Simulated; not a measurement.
# Cs2La2Zn2Cd6, revPBE with spin-orbit coupling: a self-consistent calculation at fixed positions

Program: an electronic-structure code (development build), plane waves with its own PAW datasets. The cell is a known structure type with other elements put in, at an estimated volume. It was generated, and needn't be a real material.

## Input

Lengths are in Å, energies in eV and positions fractional. Keys for the starting density, mixing and convergence are left out.

```yaml
crystal:
  lattice:
    - [4.336079, 0.0, 0.0]
    - [2.16804, -7.943186, 0.0]
    - [0.0, 0.0, -11.551726]
  atoms:
    - { symbol: Cs, position: [0.74199, 0.51602, 0.75] }
    - { symbol: Cs, position: [0.25801, 0.48398, 0.25] }
    - { symbol: La, position: [0.0, 0.0, 0.0] }
    - { symbol: La, position: [0.0, 0.0, 0.5] }
    - { symbol: Zn, position: [0.45906, 0.08188, 0.75] }
    - { symbol: Zn, position: [0.54094, 0.91812, 0.25] }
    - { symbol: Cd, position: [0.37257, 0.25486, 0.93407] }
    - { symbol: Cd, position: [0.62743, 0.74514, 0.43407] }
    - { symbol: Cd, position: [0.62743, 0.74514, 0.06593] }
    - { symbol: Cd, position: [0.37257, 0.25486, 0.56593] }
    - { symbol: Cd, position: [0.05849, 0.88302, 0.75] }
    - { symbol: Cd, position: [0.94151, 0.11698, 0.25] }
kpoints:
  mp_grid: { grid: [4, 3, 2], shift: [0.5, 0.5, 0.0] }
magnetization:
  noncollinear: true
  spin_orbit: true
scf:
  occupations: { method: cold, width: 0.0716 }
hamiltonian:
  pseudopotentials: { kind: paw_fr }
  xc: revpbe
basis:
  ecutwfc: 420
```

## Result

- Free energy: -80109.0929 eV per cell, -6675.7577 eV per atom (its zero depends on the PAW datasets)
- Energy extrapolated to zero smearing: -80109.0952 eV per cell
- Valence electrons: 184
- k-points at the start of the run: 12
- Spin: spinor wavefunctions, with every site's spin moment under 0.01 μB

Electrons near each atom are the smooth valence density's integral over a sphere (radii in Å: Cs 1.40, La 1.40, Zn 1.40, Cd 1.40). The spheres may overlap, only waves up to 11 Å⁻¹ are summed, and the values aren't ionic charges.

| Atom | Electrons |
|---|---|
| Cs 1 | 6.71 |
| Cs 2 | 6.71 |
| La 3 | 8.29 |
| La 4 | 8.29 |
| Zn 5 | 11.28 |
| Zn 6 | 11.28 |
| Cd 7 | 18.80 |
| Cd 8 | 18.80 |
| Cd 9 | 18.80 |
| Cd 10 | 18.80 |
| Cd 11 | 18.84 |
| Cd 12 | 18.84 |

Long-wave Fourier components of the smooth valence density, as its integral over the cell times exp(-iG·r), in electrons:

| h k l | d, Å | Re | Im |
|---|---|---|---|
| 0 1 0 | 7.943 | 49.0 | 0.00 |
| 0 1 1 | 6.545 | 14.2 | 0.00 |
| 0 1 -1 | 6.545 | -14.2 | 0.00 |
| 0 0 2 | 5.776 | -5.64 | 0.00 |
| 0 1 2 | 4.671 | -19.4 | 0.00 |
| 0 1 -2 | 4.671 | -19.4 | 0.00 |
| 1 0 0 | 4.183 | -21.9 | 0.00 |
| 1 1 0 | 4.183 | -21.9 | 0.00 |
| 0 2 0 | 3.972 | -29.0 | 0.00 |
| 1 0 1 | 3.933 | 24.9 | 0.00 |
| 1 0 -1 | 3.933 | -24.9 | 0.00 |
| 1 1 1 | 3.933 | -24.9 | 0.00 |
| 1 1 -1 | 3.933 | 24.9 | 0.00 |
| 0 2 1 | 3.756 | -14.0 | 0.00 |

This state isn't known to be the ground state.
